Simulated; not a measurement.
# CdCrF6, r2SCAN: a self-consistent calculation at fixed positions

Program: an electronic-structure code (development build), plane waves with its own PAW datasets. The cell is strained, with displaced atoms. It was generated, and needn't be a real material.

## Input

Lengths are in Å, energies in eV and positions fractional. Keys for the starting density, mixing and convergence are left out.

```yaml
crystal:
  lattice:
    - [2.567509, 4.465051, -0.030192]
    - [-2.691128, 4.536423, -0.006125]
    - [0.019239, -3.01963, 4.785705]
  atoms:
    - { symbol: Cd, position: [0.490187, 0.502931, 0.49441] }
    - { symbol: Cr, position: [0.978245, 0.998004, 0.983019] }
    - { symbol: F, position: [0.178888, 0.679735, 0.7614] }
    - { symbol: F, position: [0.908972, 0.240386, 0.789039] }
    - { symbol: F, position: [0.605174, 0.929438, 0.739434] }
    - { symbol: F, position: [0.785777, 0.346242, 0.206666] }
    - { symbol: F, position: [0.067253, 0.787927, 0.237706] }
    - { symbol: F, position: [0.387549, 0.097954, 0.255152] }
kpoints:
  mp_grid: { grid: [4, 4, 4], shift: [0.0, 0.0, 0.5] }
magnetization:
  spin_polarized: false
scf:
  occupations: { method: fermi_dirac, width: 0.0151 }
  lower_state_search: "off"
hamiltonian:
  pseudopotentials: { kind: paw }
  xc: r2scan
basis:
  ecutwfc: 500
```

## Result

- Free energy: -16510.9083 eV per cell, -2063.8635 eV per atom (its zero depends on the PAW datasets)
- Energy extrapolated to zero smearing: -16510.8975 eV per cell
- Valence electrons: 76
- k-points at the start of the run: 32
- Spin: not polarised

Electrons near each atom are the smooth valence density's integral over a sphere (radii in Å: Cd 1.40, Cr 1.40, F 0.96). The spheres may overlap, only waves up to 11 Å⁻¹ are summed, and the values aren't ionic charges.

| Atom | Electrons |
|---|---|
| Cd 1 | 18.54 |
| Cr 2 | 14.75 |
| F 3 | 6.75 |
| F 4 | 6.72 |
| F 5 | 6.72 |
| F 6 | 6.73 |
| F 7 | 6.70 |
| F 8 | 6.70 |

Long-wave Fourier components of the smooth valence density, as its integral over the cell times exp(-iG·r), in electrons:

| h k l | d, Å | Re | Im |
|---|---|---|---|
| 0 0 1 | 4.773 | -1.71 | 0.56 |
| 0 1 0 | 4.380 | 1.39 | -0.20 |
| 1 1 -1 | 4.303 | -0.61 | -1.28 |
| 1 0 0 | 4.266 | 0.14 | 1.54 |
| 0 1 -1 | 3.860 | 28.6 | -3.98 |
| 1 0 -1 | 3.822 | 30.4 | 1.82 |
| 1 1 0 | 3.796 | 28.4 | 3.07 |
| 0 1 1 | 2.829 | 16.4 | -0.35 |
| 1 1 -2 | 2.813 | 19.4 | -2.60 |
| 1 0 1 | 2.782 | 21.5 | 5.29 |
| 1 2 -1 | 2.636 | 9.28 | 0.98 |
| 1 -1 0 | 2.628 | 3.86 | -0.84 |
| 2 1 -1 | 2.575 | 7.79 | 2.32 |
| 1 0 -2 | 2.427 | -9.20 | -1.61 |

This state isn't known to be the ground state.
